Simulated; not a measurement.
# Cu4Nd2, r2SCAN: a self-consistent calculation at fixed positions

Program: an electronic-structure code (development build), plane waves with its own PAW datasets. The cell matches entry 1527433 of the Crystallography Open Database, at 0.997 times its volume per atom.

## Input

Lengths are in Å, energies in eV and positions fractional. Keys for the starting density, mixing and convergence are left out.

```yaml
crystal:
  lattice:
    - [-2.189897, 3.512687, 3.705888]
    - [4.379795, 0.0, 0.0]
    - [2.189897, 3.512687, -3.705888]
  atoms:
    - { symbol: Cu, position: [0.2165, 0.1659, 0.8847] }
    - { symbol: Cu, position: [0.6153, 0.1659, 0.2835] }
    - { symbol: Cu, position: [0.7835, 0.8341, 0.1153] }
    - { symbol: Cu, position: [0.3847, 0.8341, 0.7165] }
    - { symbol: Nd, position: [0.7883, 0.5383, 0.7117] }
    - { symbol: Nd, position: [0.2117, 0.4617, 0.2883] }
kpoints:
  mp_grid: { grid: [4, 5, 4], shift: [0.0, 0.0, 0.0] }
magnetization:
  spin_polarized: false
scf:
  occupations: { method: cold, width: 0.0801 }
hamiltonian:
  pseudopotentials: { kind: paw }
  xc: r2scan
basis:
  ecutwfc: 500
```

## Result

- Free energy: -41210.3979 eV per cell, -6868.3997 eV per atom (its zero depends on the PAW datasets)
- Energy extrapolated to zero smearing: -41210.3899 eV per cell
- Valence electrons: 104
- k-points at the start of the run: 27
- Spin: not polarised

Electrons near each atom are the smooth valence density's integral over a sphere (radii in Å: Cu 1.40, Nd 1.40). The spheres may overlap, only waves up to 11 Å⁻¹ are summed, and the values aren't ionic charges.

| Atom | Electrons |
|---|---|
| Cu 1 | 18.62 |
| Cu 2 | 18.62 |
| Cu 3 | 18.62 |
| Cu 4 | 18.62 |
| Nd 5 | 11.60 |
| Nd 6 | 11.60 |

Long-wave Fourier components of the smooth valence density, as its integral over the cell times exp(-iG·r), in electrons:

| h k l | d, Å | Re | Im |
|---|---|---|---|
| 1 0 0 | 5.099 | -13.7 | 0.00 |
| 0 0 1 | 5.099 | 13.7 | 0.00 |
| 0 1 0 | 3.771 | 16.0 | 0.00 |
| 1 -1 -1 | 3.771 | 16.0 | 0.00 |
| 1 0 -1 | 3.706 | -16.6 | 0.00 |
| 1 0 1 | 3.513 | 34.6 | 0.00 |
| 0 1 -1 | 2.624 | 19.8 | 0.00 |
| 1 1 0 | 2.624 | -19.8 | 0.00 |
| 1 -1 -2 | 2.624 | 19.8 | 0.00 |
| 2 -1 -1 | 2.624 | -19.8 | 0.00 |
| 2 -1 0 | 2.570 | 32.1 | 0.00 |
| 0 1 2 | 2.570 | 32.1 | 0.00 |
| 1 1 1 | 2.570 | 32.1 | 0.00 |
| 1 -1 1 | 2.570 | 32.1 | 0.00 |

This state isn't known to be the ground state.
